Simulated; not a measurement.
# Ru2AlNb, PBE: a self-consistent calculation at fixed positions

Program: an electronic-structure code (development build), plane waves with its own PAW datasets. The cell is strained, with displaced atoms. It was generated, and needn't be a real material.

## Input

Lengths are in Å, energies in eV and positions fractional. Keys for the starting density, mixing and convergence are left out.

```yaml
crystal:
  lattice:
    - [0.01005, 3.017006, 2.94295]
    - [3.09709, 0.021542, 2.931458]
    - [3.223261, 3.131686, -0.10463]
  atoms:
    - { symbol: Ru, position: [0.28272, 0.248813, 0.240367] }
    - { symbol: Ru, position: [0.753653, 0.764048, 0.753489] }
    - { symbol: Al, position: [0.009215, 0.996166, 0.989665] }
    - { symbol: Nb, position: [0.469218, 0.526375, 0.530586] }
kpoints:
  mp_grid: { grid: [5, 5, 5], shift: [0.5, 0.5, 0.5] }
magnetization:
  spin_polarized: false
scf:
  occupations: { method: fermi_dirac }
  lower_state_search: "off"
hamiltonian:
  pseudopotentials: { kind: paw }
  xc: pbe
basis:
  ecutwfc: 420
```

## Result

- Free energy: -16849.2864 eV per cell, -4212.3216 eV per atom (its zero depends on the PAW datasets)
- Energy extrapolated to zero smearing: -16849.2773 eV per cell
- Valence electrons: 48
- k-points at the start of the run: 63
- Spin: not polarised

Electrons near each atom are the smooth valence density's integral over a sphere (radii in Å: Ru 1.40, Al 1.40, Nb 1.40). The spheres may overlap, only waves up to 11 Å⁻¹ are summed, and the values aren't ionic charges.

| Atom | Electrons |
|---|---|
| Ru 1 | 15.43 |
| Ru 2 | 15.45 |
| Al 3 | 2.60 |
| Nb 4 | 11.67 |

Long-wave Fourier components of the smooth valence density, as the integral over the cell of the density times exp(-iG·r), in electrons:

| h k l | d, Å | Re | Im |
|---|---|---|---|
| 0 0 1 | 3.674 | -6.10 | 1.68 |
| 1 1 1 | 3.509 | -6.85 | 1.33 |
| 1 0 0 | 3.497 | -8.84 | -1.36 |
| 0 1 0 | 3.482 | -5.80 | 1.29 |
| 0 1 1 | 3.151 | -12.8 | -2.04 |
| 1 0 1 | 3.060 | -12.1 | 1.91 |
| 1 1 0 | 2.987 | -11.8 | 3.17 |
| 1 1 2 | 2.244 | 17.9 | -3.17 |
| 1 0 -1 | 2.209 | 17.3 | -0.12 |
| 0 1 -1 | 2.170 | 17.3 | -0.67 |
| 1 -1 0 | 2.150 | 16.6 | 0.53 |
| 1 2 1 | 2.129 | 16.3 | -3.55 |
| 2 1 1 | 2.107 | 16.0 | -2.96 |
| 0 1 2 | 1.935 | -4.48 | 1.80 |

This state isn't known to be the ground state.
